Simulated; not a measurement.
# Os2Si2La, a composed functional: a self-consistent calculation at fixed positions

Program: an electronic-structure code (development build), plane waves with its own PAW datasets. The cell is strained, with displaced atoms. It was generated, and needn't be a real material.

## Input

Lengths are in Å, energies in eV and positions fractional. Keys for the starting density, mixing and convergence are left out.

```yaml
crystal:
  lattice:
    - [0.057978, 4.202944, 0.058105]
    - [4.223722, 0.057978, -0.013609]
    - [2.157152, 2.060858, -5.012335]
  atoms:
    - { symbol: Os, position: [0.740039, 0.243235, 0.510454] }
    - { symbol: Os, position: [0.245138, 0.748507, 0.508712] }
    - { symbol: Si, position: [0.376937, 0.371913, 0.253771] }
    - { symbol: Si, position: [0.617078, 0.631879, 0.743699] }
    - { symbol: La, position: [0.99673, 0.000584, 0.005432] }
kpoints:
  mp_grid: { grid: [5, 5, 4], shift: [0.0, 0.0, 0.0] }
magnetization:
  spin_polarized: false
scf:
  occupations: { method: fermi_dirac }
  lower_state_search: "off"
hamiltonian:
  pseudopotentials: { kind: paw }
  xc:
    exchange: { pbe: { weight: 1.0, kappa: 0.923, mu: 0.221 } }
    correlation: pbesol
basis:
  ecutwfc: 420
```

## Result

- Free energy: -30356.5069 eV per cell, -6071.3014 eV per atom (its zero depends on the PAW datasets)
- Energy extrapolated to zero smearing: -30356.4605 eV per cell
- Valence electrons: 51
- k-points at the start of the run: 51
- Spin: not polarised

Electrons near each atom are the smooth valence density's integral over a sphere (radii in Å: Os 1.40, Si 1.40, La 1.40). The spheres may overlap, only waves up to 11 Å⁻¹ are summed, and the values aren't ionic charges.

| Atom | Electrons |
|---|---|
| Os 1 | 15.05 |
| Os 2 | 15.05 |
| Si 3 | 3.87 |
| Si 4 | 4.04 |
| La 5 | 8.27 |

Long-wave Fourier components of the smooth valence density, as its integral over the cell times exp(-iG·r), in electrons:

| h k l | d, Å | Re | Im |
|---|---|---|---|
| 0 0 1 | 5.033 | -18.7 | 1.32 |
| 1 0 0 | 3.915 | 2.69 | 0.05 |
| 0 1 1 | 3.904 | 2.89 | -0.20 |
| 0 1 0 | 3.884 | 3.60 | 0.02 |
| 1 0 1 | 3.839 | 3.53 | -0.15 |
| 1 1 1 | 3.020 | -12.1 | -0.26 |
| 1 -1 0 | 2.938 | -11.9 | -0.21 |
| 1 0 -1 | 2.658 | 4.58 | 0.23 |
| 0 1 2 | 2.636 | 4.25 | -0.23 |
| 0 1 -1 | 2.618 | 3.78 | 0.04 |
| 1 1 0 | 2.607 | 18.4 | 1.17 |
| 1 0 2 | 2.587 | 3.92 | -0.10 |
| 1 1 2 | 2.573 | 18.0 | -0.88 |
| 1 -1 -1 | 2.564 | 18.0 | 1.39 |

This state isn't known to be the ground state.
